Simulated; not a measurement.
# PtH3N, a composed functional: a self-consistent calculation at fixed positions

Program: an electronic-structure code (development build), plane waves with its own PAW datasets. The cell is a known structure type with other elements put in, then strained and with its atoms displaced. It was generated, and needn't be a real material.

## Input

Lengths are in Å, energies in eV and positions fractional. Keys for the starting density, mixing and convergence are left out.

```yaml
crystal:
  lattice:
    - [3.526693, 0.038813, 0.00797]
    - [0.038813, 3.592227, -0.043476]
    - [0.00797, -0.043476, 3.523388]
  atoms:
    - { symbol: Pt, position: [0.009271, 0.002509, 0.007621] }
    - { symbol: H, position: [0.998904, 0.489362, 0.48552] }
    - { symbol: H, position: [0.503788, 0.979626, 0.499613] }
    - { symbol: H, position: [0.493951, 0.485038, 0.002369] }
    - { symbol: "N", position: [0.487353, 0.511138, 0.498957] }
kpoints:
  mp_grid: { grid: [5, 5, 5], shift: [0.0, 0.5, 0.0] }
magnetization:
  spin_polarized: false
scf:
  occupations: { method: methfessel_paxton, width: 0.0142 }
  lower_state_search: "off"
hamiltonian:
  pseudopotentials: { kind: paw }
  xc: { exchange: { slater: 0.4, rpw86: 0.6 }, correlation: pbe }
basis:
  ecutwfc: 420
```

## Result

- Free energy: -12841.8355 eV per cell, -2568.3671 eV per atom (its zero depends on the PAW datasets)
- Energy extrapolated to zero smearing: -12841.8355 eV per cell
- Valence electrons: 26
- k-points at the start of the run: 63
- Spin: not polarised

Electrons near each atom are the smooth valence density's integral over a sphere (radii in Å: Pt 1.40, H 0.66, N 1.02). The spheres may overlap, only waves up to 11 Å⁻¹ are summed, and the values aren't ionic charges.

| Atom | Electrons |
|---|---|
| Pt 1 | 16.52 |
| H 2 | 0.43 |
| H 3 | 0.44 |
| H 4 | 0.43 |
| N 5 | 4.38 |

Long-wave Fourier components of the smooth valence density, as its integral over the cell times exp(-iG·r), in electrons:

| h k l | d, Å | Re | Im |
|---|---|---|---|
| 0 1 0 | 3.591 | 8.12 | 0.04 |
| 1 0 0 | 3.526 | 8.01 | -1.02 |
| 0 0 1 | 3.523 | 8.00 | -0.69 |
| 0 1 -1 | 2.546 | 11.4 | -0.04 |
| 1 1 0 | 2.544 | 11.4 | -0.68 |
| 1 0 1 | 2.498 | 11.1 | -0.78 |
| 1 -1 0 | 2.489 | 11.1 | 0.11 |
| 1 0 -1 | 2.486 | 11.1 | 0.11 |
| 0 1 1 | 2.484 | 11.1 | -0.77 |
| 1 1 -1 | 2.076 | 5.72 | -0.10 |
| 1 -1 1 | 2.053 | 5.62 | -1.00 |
| 1 1 1 | 2.049 | 5.55 | -0.72 |
| 1 -1 -1 | 2.013 | 5.46 | -0.37 |
| 0 2 0 | 1.795 | 7.48 | -0.20 |

This state isn't known to be the ground state.
